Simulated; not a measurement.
# VP2, r2SCAN: a self-consistent calculation at fixed positions

Program: an electronic-structure code (development build), plane waves with its own PAW datasets. The cell is a crystal's, with a point defect. It was generated, and needn't be a real material.

## Input

Lengths are in Å, energies in eV and positions fractional. Keys for the starting density, mixing and convergence are left out.

```yaml
crystal:
  lattice:
    - [1.597659, 2.707837, -0.009934]
    - [-1.619258, 2.720307, 0.038966]
    - [-0.095647, 0.032786, 6.200397]
  atoms:
    - { symbol: V, position: [0.029492, 0.959387, 0.560812] }
    - { symbol: P, position: [0.322212, 0.327774, 0.239963] }
    - { symbol: P, position: [0.68315, 0.624796, 0.722483] }
kpoints:
  mp_grid: { grid: [6, 6, 3], shift: [0.0, 0.0, 0.5] }
magnetization:
  spin_polarized: false
scf:
  occupations: { method: methfessel_paxton, width: 0.0139 }
  lower_state_search: "off"
hamiltonian:
  pseudopotentials: { kind: paw }
  xc: r2scan
basis:
  ecutwfc: 500
```

## Result

- Free energy: -4434.1682 eV per cell, -1478.0561 eV per atom (its zero depends on the PAW datasets)
- Energy extrapolated to zero smearing: -4434.1682 eV per cell
- Valence electrons: 23
- k-points at the start of the run: 56
- Spin: not polarised

Electrons near each atom are the smooth valence density's integral over a sphere (radii in Å: V 1.40, P 1.39). The spheres may overlap, only waves up to 11 Å⁻¹ are summed, and the values aren't ionic charges.

| Atom | Electrons |
|---|---|
| V 1 | 13.02 |
| P 2 | 4.07 |
| P 3 | 5.32 |

Long-wave Fourier components of the smooth valence density, as its integral over the cell times exp(-iG·r), in electrons:

| h k l | d, Å | Re | Im |
|---|---|---|---|
| 0 0 1 | 6.198 | -11.1 | 4.29 |
| 0 0 2 | 3.099 | 2.58 | -6.89 |
| 0 1 0 | 2.776 | 5.92 | 1.80 |
| 1 0 0 | 2.757 | 6.49 | -1.39 |
| 1 1 0 | 2.714 | 6.44 | 0.32 |
| 0 1 1 | 2.564 | -8.92 | 0.39 |
| 1 0 -1 | 2.539 | -5.06 | -1.74 |
| 0 1 -1 | 2.504 | -3.93 | -4.26 |
| 1 0 1 | 2.500 | -7.82 | 3.58 |
| 1 1 1 | 2.496 | -4.94 | 2.74 |
| 1 1 -1 | 2.477 | -8.06 | -3.04 |
| 0 1 2 | 2.101 | 5.89 | -2.72 |
| 1 0 -2 | 2.082 | 5.06 | 3.08 |
| 0 0 3 | 2.066 | -1.98 | 5.30 |

This state isn't known to be the ground state.
